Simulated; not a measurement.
# Tl4Be2, a composed functional: a self-consistent calculation at fixed positions

Program: an electronic-structure code (development build), plane waves with its own PAW datasets. The cell is a known structure type with other elements put in, then strained and with its atoms displaced. It was generated, and needn't be a real material.

## Input

Lengths are in Å, energies in eV and positions fractional. Keys for the starting density, mixing and convergence are left out.

```yaml
crystal:
  lattice:
    - [1.838424, 3.125929, -0.006306]
    - [-1.739097, 3.068582, -0.001861]
    - [-0.049054, -2.081753, 12.715717]
  atoms:
    - { symbol: Tl, position: [0.2985, 0.256057, 0.8664] }
    - { symbol: Tl, position: [0.699577, 0.801867, 0.131776] }
    - { symbol: Tl, position: [0.119424, 0.118741, 0.387209] }
    - { symbol: Tl, position: [0.900879, 0.829249, 0.633818] }
    - { symbol: Be, position: [0.440215, 0.404038, 0.2662] }
    - { symbol: Be, position: [0.607429, 0.560149, 0.733443] }
kpoints:
  mp_grid: { grid: [6, 6, 2], shift: [0.5, 0.5, 0.0] }
magnetization:
  spin_polarized: false
scf:
  occupations: { method: fermi_dirac }
  lower_state_search: "off"
hamiltonian:
  pseudopotentials: { kind: paw }
  xc: { exchange: r2scan, correlation: pbesol }
basis:
  ecutwfc: 500
```

## Result

- Free energy: -46075.3189 eV per cell, -7679.2198 eV per atom (its zero depends on the PAW datasets)
- Energy extrapolated to zero smearing: -46075.2757 eV per cell
- Valence electrons: 56
- k-points at the start of the run: 36
- Spin: not polarised

Electrons near each atom are the smooth valence density's integral over a sphere (radii in Å: Tl 1.40, Be 1.31). The spheres may overlap, only waves up to 11 Å⁻¹ are summed, and the values aren't ionic charges.

| Atom | Electrons |
|---|---|
| Tl 1 | 11.29 |
| Tl 2 | 11.30 |
| Tl 3 | 11.32 |
| Tl 4 | 11.41 |
| Be 5 | 1.74 |
| Be 6 | 1.94 |

Long-wave Fourier components of the smooth valence density, as its integral over the cell times exp(-iG·r), in electrons:

| h k l | d, Å | Re | Im |
|---|---|---|---|
| 0 0 1 | 12.713 | -1.40 | 1.27 |
| 0 0 2 | 6.356 | -4.58 | -0.09 |
| 0 0 3 | 4.238 | -1.75 | -2.75 |
| 0 0 4 | 3.178 | -27.5 | 3.54 |
| 1 0 0 | 3.129 | 5.67 | -0.56 |
| 1 0 -1 | 3.101 | -13.9 | -0.09 |
| 1 1 -1 | 3.087 | 1.42 | 3.13 |
| 1 1 0 | 3.055 | -13.4 | 2.34 |
| 0 1 0 | 3.045 | 9.48 | 0.91 |
| 0 1 -1 | 3.016 | -6.53 | 2.11 |
| 1 0 1 | 2.980 | -7.10 | 1.89 |
| 1 1 -2 | 2.947 | -10.0 | -3.76 |
| 0 1 1 | 2.910 | -2.63 | -3.32 |
| 1 0 -2 | 2.908 | -19.8 | -0.65 |

This state isn't known to be the ground state.
